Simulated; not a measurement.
# O2Ca5SGe, PBE: a self-consistent calculation at fixed positions

Program: an electronic-structure code (development build), plane waves with its own PAW datasets. The cell is a known structure type with other elements put in, then strained and with its atoms displaced. It was generated, and needn't be a real material.

## Input

Lengths are in Å, energies in eV and positions fractional. Keys for the starting density, mixing and convergence are left out.

```yaml
crystal:
  lattice:
    - [4.840905, -0.080672, 0.046701]
    - [-0.080672, 4.831596, 0.000454]
    - [0.082981, 0.000806, 8.52303]
  atoms:
    - { symbol: O, position: [0.995962, 0.006603, 0.21709] }
    - { symbol: O, position: [0.983516, 0.004717, 0.783161] }
    - { symbol: Ca, position: [0.988727, 0.513065, 0.268974] }
    - { symbol: Ca, position: [0.502665, 0.008468, 0.254964] }
    - { symbol: Ca, position: [0.996735, 0.509911, 0.734941] }
    - { symbol: Ca, position: [0.512372, 0.959373, 0.733985] }
    - { symbol: S, position: [0.475589, 0.477475, 0.511803] }
    - { symbol: Ca, position: [0.989094, 0.010261, 0.500523] }
    - { symbol: Ge, position: [0.992695, 0.99477, 0.983288] }
kpoints:
  mp_grid: { grid: [4, 4, 2], shift: [0.5, 0.5, 0.0] }
magnetization:
  spin_polarized: false
scf:
  occupations: { method: fermi_dirac }
  lower_state_search: "off"
hamiltonian:
  pseudopotentials: { kind: paw }
  xc: pbe
basis:
  ecutwfc: 420
```

## Result

- Free energy: -15419.2744 eV per cell, -1713.2527 eV per atom (its zero depends on the PAW datasets)
- Energy extrapolated to zero smearing: -15419.1543 eV per cell
- Valence electrons: 82
- k-points at the start of the run: 16
- Spin: not polarised

Electrons near each atom are the smooth valence density's integral over a sphere (radii in Å: O 0.95, Ca 1.40, S 1.32, Ge 1.40). The spheres may overlap, only waves up to 11 Å⁻¹ are summed, and the values aren't ionic charges.

| Atom | Electrons |
|---|---|
| O 1 | 5.68 |
| O 2 | 5.81 |
| Ca 3 | 8.52 |
| Ca 4 | 8.51 |
| Ca 5 | 8.56 |
| Ca 6 | 8.58 |
| S 7 | 5.20 |
| Ca 8 | 8.73 |
| Ge 9 | 13.67 |

Long-wave Fourier components of the smooth valence density, as its integral over the cell times exp(-iG·r), in electrons:

| h k l | d, Å | Re | Im |
|---|---|---|---|
| 0 0 1 | 8.522 | -1.98 | 1.79 |
| 1 0 0 | 4.838 | 25.9 | 2.50 |
| 0 1 0 | 4.830 | 25.7 | 1.53 |
| 0 0 2 | 4.261 | -14.8 | 1.03 |
| 1 0 1 | 4.243 | 9.11 | 1.59 |
| 0 1 1 | 4.203 | 8.68 | 1.63 |
| 0 1 -1 | 4.200 | 12.8 | 0.44 |
| 1 0 -1 | 4.173 | 9.99 | -0.30 |
| 1 -1 0 | 3.477 | 4.84 | 2.33 |
| 1 1 0 | 3.362 | 4.47 | 1.73 |
| 1 -1 1 | 3.234 | 2.16 | 0.92 |
| 1 0 2 | 3.229 | 4.07 | 2.33 |
| 1 -1 -1 | 3.204 | 7.94 | -1.99 |
| 0 1 2 | 3.196 | 4.30 | -0.69 |

This state isn't known to be the ground state.
